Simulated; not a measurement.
# F6CuSn, PBE: a self-consistent calculation at fixed positions

Program: an electronic-structure code (development build), plane waves with its own PAW datasets. The cell is strained, with displaced atoms. It was generated, and needn't be a real material.

## Input

Lengths are in Å, energies in eV and positions fractional. Keys for the starting density, mixing and convergence are left out.

```yaml
crystal:
  lattice:
    - [2.592101, 4.634088, -0.080281]
    - [-2.637583, 4.660347, -0.046549]
    - [-2.652713, 1.496443, 4.59297]
  atoms:
    - { symbol: F, position: [0.418579, 0.574336, 0.257909] }
    - { symbol: F, position: [0.038803, 0.198568, 0.242096] }
    - { symbol: F, position: [0.786574, 0.798883, 0.237888] }
    - { symbol: F, position: [0.586397, 0.446282, 0.730182] }
    - { symbol: F, position: [0.978361, 0.816005, 0.743387] }
    - { symbol: F, position: [0.178939, 0.235098, 0.726142] }
    - { symbol: Cu, position: [0.513974, 0.95242, 0.532091] }
    - { symbol: Sn, position: [0.960568, 0.051006, 0.98207] }
kpoints:
  mp_grid: { grid: [4, 5, 4], shift: [0.5, 0.0, 0.0] }
magnetization:
  spin_polarized: false
scf:
  occupations: { method: fermi_dirac }
  lower_state_search: "off"
hamiltonian:
  pseudopotentials: { kind: paw }
  xc: pbe
basis:
  ecutwfc: 420
```

## Result

- Free energy: -17496.8368 eV per cell, -2187.1046 eV per atom (its zero depends on the PAW datasets)
- Energy extrapolated to zero smearing: -17496.7199 eV per cell
- Valence electrons: 75
- k-points at the start of the run: 40
- Spin: not polarised

Electrons near each atom are the smooth valence density's integral over a sphere (radii in Å: F 0.96, Cu 1.40, Sn 1.40). The spheres may overlap, only waves up to 11 Å⁻¹ are summed, and the values aren't ionic charges.

| Atom | Electrons |
|---|---|
| F 1 | 6.61 |
| F 2 | 6.65 |
| F 3 | 6.64 |
| F 4 | 6.79 |
| F 5 | 6.61 |
| F 6 | 6.65 |
| Cu 7 | 17.69 |
| Sn 8 | 12.74 |

Long-wave Fourier components of the smooth valence density, as its integral over the cell times exp(-iG·r), in electrons:

| h k l | d, Å | Re | Im |
|---|---|---|---|
| 0 0 1 | 4.596 | -7.30 | 4.30 |
| 1 1 0 | 4.440 | -1.89 | -5.38 |
| 0 1 1 | 4.341 | 0.17 | -3.68 |
| 1 0 0 | 4.278 | -0.74 | 3.76 |
| 1 0 -1 | 3.835 | 22.5 | 2.44 |
| 0 1 0 | 3.817 | 19.5 | 1.94 |
| 1 1 1 | 3.803 | 20.1 | 1.86 |
| 1 1 -1 | 2.806 | 23.2 | 3.53 |
| 0 1 2 | 2.750 | 23.3 | -2.57 |
| 1 0 1 | 2.712 | 23.1 | 0.65 |
| 1 2 1 | 2.677 | 11.1 | 2.21 |
| 2 1 0 | 2.653 | 4.76 | 2.89 |
| 1 -1 -1 | 2.615 | 3.69 | 1.09 |
| 1 0 -2 | 2.383 | -10.1 | -2.90 |

This state isn't known to be the ground state.
